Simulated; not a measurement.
# F12Ti2Ag2, PBE +U: a self-consistent calculation at fixed positions

Program: an electronic-structure code (development build), plane waves with its own PAW datasets. The cell matches entry 1509334 of the Crystallography Open Database, at 1.023 times its volume per atom.

## Input

Lengths are in Å, energies in eV and positions fractional. Keys for the starting density, mixing and convergence are left out.

```yaml
crystal:
  lattice:
    - [5.19939319, 0.0, 0.0]
    - [-2.47902231, 4.57149593, 0.0]
    - [-0.25348049, -6.03982069, 9.7084158]
  atoms:
    - { symbol: F, position: [0.5802, 0.4397, 0.3618] }
    - { symbol: F, position: [0.5802, 0.4397, 0.8618] }
    - { symbol: F, position: [0.4198, 0.5603, 0.1382] }
    - { symbol: F, position: [0.4198, 0.5603, 0.6382] }
    - { symbol: Ti, position: [0.5, 0.0, 0.25] }
    - { symbol: Ti, position: [0.5, 0.0, 0.75] }
    - { symbol: F, position: [0.2685, 0.8775, 0.36385] }
    - { symbol: F, position: [0.2685, 0.8775, 0.86385] }
    - { symbol: F, position: [0.7315, 0.1225, 0.13615] }
    - { symbol: F, position: [0.7315, 0.1225, 0.63615] }
    - { symbol: F, position: [0.8632, 0.1258, 0.36645] }
    - { symbol: F, position: [0.8632, 0.1258, 0.86645] }
    - { symbol: F, position: [0.1368, 0.8742, 0.13355] }
    - { symbol: F, position: [0.1368, 0.8742, 0.63355] }
    - { symbol: Ag, position: [0.0, 0.0, 0.0] }
    - { symbol: Ag, position: [0.0, 0.0, 0.5] }
kpoints:
  mp_grid: { grid: [4, 5, 2], shift: [0.0, 0.5, 0.5] }
magnetization:
  spin_polarized: true
scf:
  occupations: { method: fermi_dirac }
hamiltonian:
  pseudopotentials: { kind: paw }
  xc: pbe
  hubbard:
    projectors: all-electron-ortho-atomic
    sites: [{ species: Ti, l: d, u_eff: 2.8 }]
basis:
  ecutwfc: 420
```

## Result

- Free energy: -29883.3162 eV per cell, -1867.7073 eV per atom (its zero depends on the PAW datasets)
- Energy extrapolated to zero smearing: -29883.2303 eV per cell
- Valence electrons: 146
- k-points at the start of the run: 20
- Spin: collinear
- Total spin moment of the cell: about 1.9 μB

Electrons near each atom are the smooth valence density's integral over a sphere (radii in Å: F 0.96, Ti 1.40, Ag 1.40). The spheres may overlap, only waves up to 11 Å⁻¹ are summed, and the values aren't ionic charges. The spin moments are the program's own, from other spheres that don't overlap.

| Atom | Electrons | Spin moment, μB |
|---|---|---|
| F 1 | 6.71 | 0.03 |
| F 2 | 6.71 | 0.03 |
| F 3 | 6.71 | 0.03 |
| F 4 | 6.71 | 0.03 |
| Ti 5 | 12.07 | 0.00 |
| Ti 6 | 12.07 | 0.00 |
| F 7 | 6.70 | 0.07 |
| F 8 | 6.70 | 0.07 |
| F 9 | 6.70 | 0.07 |
| F 10 | 6.70 | 0.07 |
| F 11 | 6.71 | 0.08 |
| F 12 | 6.71 | 0.08 |
| F 13 | 6.71 | 0.08 |
| F 14 | 6.71 | 0.08 |
| Ag 15 | 17.79 | 0.56 |
| Ag 16 | 17.79 | 0.56 |

Long-wave Fourier components of the smooth valence density, as the integral over the cell of the density times exp(-iG·r), in electrons:

| h k l | d, Å | Re | Im |
|---|---|---|---|
| 0 0 2 | 4.854 | 2.48 | 0.00 |
| 0 1 -2 | 4.354 | 2.61 | 0.00 |
| 1 0 0 | 4.354 | 4.19 | 0.00 |
| 1 -1 0 | 4.285 | 7.30 | 0.00 |
| 0 1 0 | 3.882 | 57.2 | 0.00 |
| 1 0 -2 | 3.881 | 53.5 | 0.00 |
| 1 -1 2 | 3.789 | 54.7 | 0.00 |
| 0 1 -4 | 2.840 | 28.7 | 0.00 |
| 1 0 2 | 2.840 | 34.2 | 0.00 |
| 1 -1 -2 | 2.838 | 29.2 | 0.00 |
| 1 1 -2 | 2.660 | 11.4 | 0.00 |
| 1 -2 2 | 2.599 | 7.08 | 0.00 |
| 2 -1 0 | 2.599 | 4.47 | 0.00 |
| 0 1 2 | 2.463 | 16.4 | 0.00 |

This state isn't known to be the ground state.
